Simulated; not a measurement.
# Zn7F16, LDA: a self-consistent calculation at fixed positions

Program: an electronic-structure code (development build), plane waves with its own PAW datasets. The cell is a crystal's, with a point defect. It was generated, and needn't be a real material.

## Input

Lengths are in Å, energies in eV and positions fractional. Keys for the starting density, mixing and convergence are left out.

```yaml
crystal:
  lattice:
    - [4.76172023, 4.76172023, 0.0]
    - [-4.76172023, 4.76172023, 0.0]
    - [0.0, 0.0, 6.2854707]
  atoms:
    - { symbol: Zn, position: [0.0, 0.0, 0.5] }
    - { symbol: Zn, position: [0.5, 0.5, 0.0] }
    - { symbol: Zn, position: [0.5, 0.5, 0.5] }
    - { symbol: Zn, position: [0.5, 0.0, 0.25] }
    - { symbol: Zn, position: [0.5, 0.0, 0.75] }
    - { symbol: Zn, position: [0.0, 0.5, 0.25] }
    - { symbol: Zn, position: [0.0, 0.5, 0.75] }
    - { symbol: F, position: [0.304, 0.0, 0.0], spin: 0.3333 }
    - { symbol: F, position: [0.304, 0.0, 0.5] }
    - { symbol: F, position: [0.804, 0.5, 0.0] }
    - { symbol: F, position: [0.804, 0.5, 0.5] }
    - { symbol: F, position: [0.696, 0.0, 0.0], spin: 0.3333 }
    - { symbol: F, position: [0.696, 0.0, 0.5] }
    - { symbol: F, position: [0.196, 0.5, 0.0] }
    - { symbol: F, position: [0.196, 0.5, 0.5] }
    - { symbol: F, position: [0.5, 0.696, 0.25] }
    - { symbol: F, position: [0.5, 0.696, 0.75] }
    - { symbol: F, position: [0.0, 0.196, 0.25], spin: 0.3333 }
    - { symbol: F, position: [0.0, 0.196, 0.75], spin: 0.3333 }
    - { symbol: F, position: [0.5, 0.304, 0.25] }
    - { symbol: F, position: [0.5, 0.304, 0.75] }
    - { symbol: F, position: [0.0, 0.804, 0.25], spin: 0.3333 }
    - { symbol: F, position: [0.0, 0.804, 0.75], spin: 0.3333 }
kpoints:
  mp_grid: { grid: [3, 3, 3], shift: [0.0, 0.0, 0.0] }
magnetization:
  spin_polarized: true
scf:
  occupations: { method: fermi_dirac }
hamiltonian:
  pseudopotentials: { kind: paw }
  xc: lda
basis:
  ecutwfc: 420
```

## Result

- Free energy: -35425.4708 eV per cell, -1540.2379 eV per atom (its zero depends on the PAW datasets)
- Energy extrapolated to zero smearing: -35425.2460 eV per cell
- Valence electrons: 196
- k-points at the start of the run: 8
- Spin: collinear
- Total spin moment of the cell: about 1.1 μB

Electrons near each atom are the smooth valence density's integral over a sphere (radii in Å: Zn 1.40, F 0.96). The spheres may overlap, only waves up to 11 Å⁻¹ are summed, and the values aren't ionic charges. The spin moments are the program's own, from other spheres that don't overlap.

| Atom | Electrons | Spin moment, μB |
|---|---|---|
| Zn 1 | 11.43 | 0.06 |
| Zn 2 | 11.50 | 0.01 |
| Zn 3 | 11.51 | 0.01 |
| Zn 4 | 11.48 | 0.04 |
| Zn 5 | 11.48 | 0.04 |
| Zn 6 | 11.47 | 0.03 |
| Zn 7 | 11.47 | 0.03 |
| F 8 | 6.58 | 0.17 |
| F 9 | 6.68 | 0.03 |
| F 10 | 6.69 | 0.01 |
| F 11 | 6.69 | 0.01 |
| F 12 | 6.58 | 0.17 |
| F 13 | 6.68 | 0.03 |
| F 14 | 6.69 | 0.01 |
| F 15 | 6.69 | 0.01 |
| F 16 | 6.69 | 0.01 |
| F 17 | 6.69 | 0.01 |
| F 18 | 6.59 | 0.10 |
| F 19 | 6.59 | 0.10 |
| F 20 | 6.69 | 0.01 |
| F 21 | 6.69 | 0.01 |
| F 22 | 6.59 | 0.10 |
| F 23 | 6.59 | 0.10 |

Long-wave Fourier components of the smooth valence density, as its integral over the cell times exp(-iG·r), in electrons:

| h k l | d, Å | Re | Im |
|---|---|---|---|
| 0 1 0 | 6.734 | -10.7 | 0.00 |
| 1 0 0 | 6.734 | -10.7 | 0.00 |
| 0 0 1 | 6.285 | -10.5 | 0.00 |
| 1 1 0 | 4.762 | -9.88 | 0.00 |
| 1 -1 0 | 4.762 | -9.88 | 0.00 |
| 0 1 1 | 4.595 | -9.73 | 0.00 |
| 0 1 -1 | 4.595 | -9.73 | 0.00 |
| 1 0 1 | 4.595 | -9.79 | 0.00 |
| 1 0 -1 | 4.595 | -9.79 | 0.00 |
| 1 1 1 | 3.796 | -9.15 | 0.00 |
| 1 1 -1 | 3.796 | -9.15 | 0.00 |
| 1 -1 1 | 3.796 | -9.15 | 0.00 |
| 1 -1 -1 | 3.796 | -9.15 | 0.00 |
| 0 2 0 | 3.367 | 71.4 | 0.00 |

This state isn't known to be the ground state.
